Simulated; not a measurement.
# HfLi2F6, r2SCAN50: a self-consistent calculation at fixed positions

Program: an electronic-structure code (development build), plane waves with its own PAW datasets. The cell matches entry 4331655 of the Crystallography Open Database, at 1.047 times its volume per atom.

## Input

Lengths are in Å, energies in eV and positions fractional. Keys for the starting density, mixing and convergence are left out.

```yaml
crystal:
  lattice:
    - [2.525562, 4.374399, 0.0]
    - [-2.525562, 4.374399, 0.0]
    - [0.0, 0.0, 4.716163]
  atoms:
    - { symbol: Hf, position: [0.0, 0.0, 0.0] }
    - { symbol: Li, position: [0.3333, 0.3334, 0.5] }
    - { symbol: Li, position: [0.6667, 0.6666, 0.5] }
    - { symbol: F, position: [0.0, 0.3278, 0.2554] }
    - { symbol: F, position: [0.6722, 0.0, 0.2554] }
    - { symbol: F, position: [0.3278, 0.6722, 0.2554] }
    - { symbol: F, position: [0.6722, 0.3278, 0.7446] }
    - { symbol: F, position: [0.3278, 0.0, 0.7446] }
    - { symbol: F, position: [0.0, 0.6722, 0.7446] }
kpoints:
  mp_grid: { grid: [3, 3, 2], shift: [0, 0, 0] }
magnetization:
  spin_polarized: false
scf:
  occupations: { method: methfessel_paxton, width: 0.0609 }
hamiltonian:
  pseudopotentials: { kind: paw }
  xc: r2scan50
basis:
  ecutwfc: 500
```

## Result

The hybrid ran on the mesh above. Its free energy and density were then corrected to a 4×4×4 mesh, by adding the change that an r2SCAN run showed between the two meshes.

- Free energy: -21004.4400 eV per cell, -2333.8267 eV per atom (its zero depends on the PAW datasets)
- Valence electrons: 74
- k-points at the start of the run: 8
- Spin: not polarised

Electrons near each atom are the smooth valence density's integral over a sphere (radii in Å: Hf 1.40, Li 1.40, F 0.96). The spheres may overlap, only waves up to 11 Å⁻¹ are summed, and the values aren't ionic charges.

| Atom | Electrons |
|---|---|
| Hf 1 | 24.01 |
| Li 2 | 3.23 |
| Li 3 | 3.23 |
| F 4 | 6.82 |
| F 5 | 6.82 |
| F 6 | 6.82 |
| F 7 | 6.82 |
| F 8 | 6.82 |
| F 9 | 6.82 |

Long-wave Fourier components of the smooth valence density, as its integral over the cell times exp(-iG·r), in electrons:

| h k l | d, Å | Re | Im |
|---|---|---|---|
| 0 0 1 | 4.716 | 15.3 | 0.00 |
| 0 1 0 | 4.374 | 19.1 | 0.00 |
| 1 0 0 | 4.374 | 19.1 | 0.00 |
| 1 1 0 | 4.374 | 19.1 | 0.00 |
| 0 1 1 | 3.207 | 19.7 | 0.00 |
| 0 1 -1 | 3.207 | 19.7 | 0.00 |
| 1 0 1 | 3.207 | 19.7 | 0.00 |
| 1 0 -1 | 3.207 | 19.7 | 0.00 |
| 1 1 1 | 3.207 | 19.7 | 0.00 |
| 1 1 -1 | 3.207 | 19.7 | 0.00 |
| 1 -1 0 | 2.526 | 3.72 | 0.00 |
| 1 2 0 | 2.526 | 3.72 | 0.00 |
| 2 1 0 | 2.526 | 3.72 | 0.00 |
| 0 0 2 | 2.358 | -10.6 | 0.00 |

This state isn't known to be the ground state.
